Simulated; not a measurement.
# I2Ba2H2, PBE: a self-consistent calculation at fixed positions

Program: an electronic-structure code (development build), plane waves with its own PAW datasets. The cell is strained, with displaced atoms. It was generated, and needn't be a real material.

## Input

Lengths are in Å, energies in eV and positions fractional. Keys for the starting density, mixing and convergence are left out.

```yaml
crystal:
  lattice:
    - [4.6774, -0.084515, 0.100818]
    - [-0.084515, 4.65516, 0.044198]
    - [0.165721, 0.07265, 7.490902]
  atoms:
    - { symbol: I, position: [0.240319, 0.266983, 0.65722] }
    - { symbol: I, position: [0.730886, 0.758541, 0.352748] }
    - { symbol: Ba, position: [0.252007, 0.269154, 0.167691] }
    - { symbol: Ba, position: [0.765068, 0.757842, 0.818848] }
    - { symbol: H, position: [0.742673, 0.243344, 0.002841] }
    - { symbol: H, position: [0.245594, 0.728904, 0.001557] }
kpoints:
  mp_grid: { grid: [4, 4, 3], shift: [0.0, 0.5, 0.5] }
magnetization:
  spin_polarized: false
scf:
  occupations: { method: fermi_dirac, width: 0.0929 }
  lower_state_search: "off"
hamiltonian:
  pseudopotentials: { kind: paw }
  xc: pbe
basis:
  ecutwfc: 420
```

## Result

- Free energy: -26963.8331 eV per cell, -4493.9722 eV per atom (its zero depends on the PAW datasets)
- Energy extrapolated to zero smearing: -26963.8331 eV per cell
- Valence electrons: 56
- k-points at the start of the run: 24
- Spin: not polarised

Electrons near each atom are the smooth valence density's integral over a sphere (radii in Å: I 1.40, Ba 1.40, H 0.66). The spheres may overlap, only waves up to 11 Å⁻¹ are summed, and the values aren't ionic charges.

| Atom | Electrons |
|---|---|
| I 1 | 15.17 |
| I 2 | 15.16 |
| Ba 3 | 7.36 |
| Ba 4 | 7.36 |
| H 5 | 0.64 |
| H 6 | 0.64 |

Long-wave Fourier components of the smooth valence density, as its integral over the cell times exp(-iG·r), in electrons:

| h k l | d, Å | Re | Im |
|---|---|---|---|
| 0 0 1 | 7.484 | -8.40 | 0.84 |
| 1 0 0 | 4.672 | -0.30 | -0.09 |
| 0 1 0 | 4.652 | -1.22 | 0.09 |
| 1 0 1 | 4.044 | 11.8 | 1.34 |
| 0 1 1 | 3.988 | 11.2 | -1.93 |
| 0 1 -1 | 3.916 | -11.1 | -0.16 |
| 1 0 -1 | 3.887 | -10.4 | -3.28 |
| 0 0 2 | 3.742 | -11.7 | -0.01 |
| 1 -1 0 | 3.359 | 28.3 | 4.12 |
| 1 1 0 | 3.237 | -27.6 | 1.05 |
| 1 -1 1 | 3.084 | -9.73 | -1.26 |
| 1 -1 -1 | 3.045 | -10.6 | -2.35 |
| 1 1 1 | 3.021 | 9.26 | 0.26 |
| 1 0 2 | 2.986 | -24.5 | -0.70 |

This state isn't known to be the ground state.
